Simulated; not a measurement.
# B2W, PBE: a self-consistent calculation at fixed positions

Program: an electronic-structure code (development build), plane waves with its own PAW datasets. The cell is a known structure type with other elements put in, then strained and with its atoms displaced. It was generated, and needn't be a real material.

## Input

Lengths are in Å, energies in eV and positions fractional. Keys for the starting density, mixing and convergence are left out.

```yaml
crystal:
  lattice:
    - [0.052953, 2.677065, 0.024433]
    - [2.717114, 0.052953, -0.016146]
    - [1.404702, 1.335245, -3.321403]
  atoms:
    - { symbol: B, position: [0.325707, 0.338556, 0.324747] }
    - { symbol: B, position: [0.651094, 0.662693, 0.684306] }
    - { symbol: W, position: [0.027642, 0.037647, 0.97315] }
kpoints:
  mp_grid: { grid: [7, 7, 5], shift: [0.5, 0.5, 0.5] }
magnetization:
  spin_polarized: false
scf:
  occupations: { method: gaussian, width: 0.0928 }
  lower_state_search: "off"
hamiltonian:
  pseudopotentials: { kind: paw }
  xc: pbe
basis:
  ecutwfc: 420
```

## Result

- Free energy: -10693.3979 eV per cell, -3564.4660 eV per atom (its zero depends on the PAW datasets)
- Energy extrapolated to zero smearing: -10693.3961 eV per cell
- Valence electrons: 20
- k-points at the start of the run: 123
- Spin: not polarised

Electrons near each atom are the smooth valence density's integral over a sphere (radii in Å: B 1.15, W 1.40). The spheres may overlap, only waves up to 11 Å⁻¹ are summed, and the values aren't ionic charges.

| Atom | Electrons |
|---|---|
| B 1 | 3.32 |
| B 2 | 3.49 |
| W 3 | 13.84 |

Long-wave Fourier components of the smooth valence density, as its integral over the cell times exp(-iG·r), in electrons:

| h k l | d, Å | Re | Im |
|---|---|---|---|
| 0 0 1 | 3.325 | 6.84 | 1.50 |
| 0 1 1 | 2.525 | 4.81 | -0.38 |
| 0 1 0 | 2.503 | 4.63 | -1.40 |
| 1 0 0 | 2.498 | 4.71 | -1.12 |
| 1 0 1 | 2.466 | 4.65 | -0.09 |
| 1 1 1 | 1.944 | 4.50 | -0.81 |
| 1 -1 0 | 1.869 | 4.05 | 0.27 |
| 0 1 2 | 1.728 | 3.22 | 0.21 |
| 1 0 -1 | 1.722 | 3.05 | -0.80 |
| 0 1 -1 | 1.707 | 2.89 | -0.97 |
| 1 0 2 | 1.692 | 2.96 | 0.39 |
| 1 1 0 | 1.682 | 2.20 | -1.03 |
| 1 1 2 | 1.675 | 2.41 | -0.14 |
| 0 0 2 | 1.663 | 2.06 | 0.82 |

This state isn't known to be the ground state.
